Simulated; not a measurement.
# ErBi, PBE: a self-consistent calculation at fixed positions

Program: an electronic-structure code (development build), plane waves with its own PAW datasets. The cell is a known structure type with other elements put in, then strained and with its atoms displaced. It was generated, and needn't be a real material.

## Input

Lengths are in Å, energies in eV and positions fractional. Keys for the starting density, mixing and convergence are left out.

```yaml
crystal:
  lattice:
    - [0.051775, 2.987087, 3.201294]
    - [3.082952, 0.075496, 3.177573]
    - [3.162001, 3.042414, -0.003552]
  atoms:
    - { symbol: Er, position: [0.038551, 0.927574, 0.0245] }
    - { symbol: Bi, position: [0.430552, 0.554229, 0.483127] }
kpoints:
  mp_grid: { grid: [5, 5, 5], shift: [0.5, 0.0, 0.5] }
magnetization:
  spin_polarized: false
scf:
  occupations: { method: fermi_dirac }
  lower_state_search: "off"
hamiltonian:
  pseudopotentials: { kind: paw }
  xc: pbe
basis:
  ecutwfc: 420
```

## Result

- Free energy: -24482.9642 eV per cell, -12241.4821 eV per atom (its zero depends on the PAW datasets)
- Energy extrapolated to zero smearing: -24482.6963 eV per cell
- Valence electrons: 37
- k-points at the start of the run: 63
- Spin: not polarised

Electrons near each atom are the smooth valence density's integral over a sphere (radii in Å: Er 1.40, Bi 1.40). The spheres may overlap, only waves up to 11 Å⁻¹ are summed, and the values aren't ionic charges.

| Atom | Electrons |
|---|---|
| Er 1 | 20.14 |
| Bi 2 | 13.16 |

Long-wave Fourier components of the smooth valence density, as its integral over the cell times exp(-iG·r), in electrons:

| h k l | d, Å | Re | Im |
|---|---|---|---|
| 0 0 1 | 3.616 | 6.53 | -3.50 |
| 1 1 1 | 3.612 | 6.84 | -0.96 |
| 1 0 0 | 3.526 | 7.06 | -7.79 |
| 0 1 0 | 3.491 | 5.55 | 10.1 |
| 1 1 0 | 3.191 | 23.2 | 4.00 |
| 0 1 1 | 3.094 | 22.1 | 2.48 |
| 1 0 1 | 2.975 | 19.9 | -1.51 |
| 1 0 -1 | 2.231 | 16.5 | 0.68 |
| 1 2 1 | 2.212 | 15.1 | 4.92 |
| 1 1 2 | 2.192 | 16.1 | 0.46 |
| 2 1 1 | 2.183 | 15.1 | 0.95 |
| 0 1 -1 | 2.169 | 13.7 | 4.26 |
| 1 -1 0 | 2.100 | 11.7 | -3.66 |
| 1 1 -1 | 1.915 | 5.20 | 3.58 |

This state isn't known to be the ground state.
